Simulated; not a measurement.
# O6Pr2Cr2, PBE: a self-consistent calculation at fixed positions

Program: an electronic-structure code (development build), plane waves with its own PAW datasets. The cell is strained, with displaced atoms. It was generated, and needn't be a real material.

## Input

Lengths are in Å, energies in eV and positions fractional. Keys for the starting density, mixing and convergence are left out.

```yaml
crystal:
  lattice:
    - [7.972706, -0.023436, -0.050705]
    - [-0.011718, 3.962058, 0.003231]
    - [-0.025352, 0.003231, 3.963485]
  atoms:
    - { symbol: O, position: [0.246232, 0.514227, 0.025457] }
    - { symbol: O, position: [0.749378, 0.535978, 0.025863] }
    - { symbol: O, position: [0.003669, 0.50507, 0.505168] }
    - { symbol: O, position: [0.51696, 0.499361, 0.47814] }
    - { symbol: O, position: [0.247511, 0.998962, 0.511411] }
    - { symbol: O, position: [0.758086, 0.036374, 0.52997] }
    - { symbol: Pr, position: [0.021292, 0.018667, 0.960176] }
    - { symbol: Pr, position: [0.477019, 0.015263, 0.002263] }
    - { symbol: Cr, position: [0.255999, 0.455587, 0.479061] }
    - { symbol: Cr, position: [0.792605, 0.507871, 0.484033] }
kpoints:
  mp_grid: { grid: [3, 5, 5], shift: [0.0, 0.0, 0.0] }
magnetization:
  spin_polarized: false
scf:
  occupations: { method: fermi_dirac }
  lower_state_search: "off"
hamiltonian:
  pseudopotentials: { kind: paw }
  xc: pbe
basis:
  ecutwfc: 420
```

## Result

- Free energy: -24035.6698 eV per cell, -2403.5670 eV per atom (its zero depends on the PAW datasets)
- Energy extrapolated to zero smearing: -24035.1295 eV per cell
- Valence electrons: 90
- k-points at the start of the run: 38
- Spin: not polarised

Electrons near each atom are the smooth valence density's integral over a sphere (radii in Å: O 0.95, Pr 1.40, Cr 1.40). The spheres may overlap, only waves up to 11 Å⁻¹ are summed, and the values aren't ionic charges.

| Atom | Electrons |
|---|---|
| O 1 | 5.71 |
| O 2 | 5.62 |
| O 3 | 5.78 |
| O 4 | 5.58 |
| O 5 | 5.72 |
| O 6 | 5.62 |
| Pr 7 | 10.35 |
| Pr 8 | 10.26 |
| Cr 9 | 14.42 |
| Cr 10 | 14.74 |

Long-wave Fourier components of the smooth valence density, as its integral over the cell times exp(-iG·r), in electrons:

| h k l | d, Å | Re | Im |
|---|---|---|---|
| 1 0 0 | 7.972 | 3.44 | -3.07 |
| 2 0 0 | 3.986 | -15.7 | 5.26 |
| 0 0 1 | 3.963 | -16.5 | -1.53 |
| 0 1 0 | 3.962 | -16.1 | -3.51 |
| 1 0 -1 | 3.567 | -2.11 | -4.35 |
| 1 -1 0 | 3.556 | 1.01 | -2.54 |
| 1 1 0 | 3.540 | -5.10 | -2.10 |
| 1 0 1 | 3.531 | -3.34 | 0.60 |
| 2 0 -1 | 2.829 | 17.0 | -7.47 |
| 2 -1 0 | 2.818 | 17.4 | -4.21 |
| 0 1 1 | 2.804 | 19.3 | 9.25 |
| 2 1 0 | 2.802 | 17.4 | -2.68 |
| 0 1 -1 | 2.800 | 18.8 | -3.04 |
| 2 0 1 | 2.793 | 18.2 | -1.53 |

This state isn't known to be the ground state.
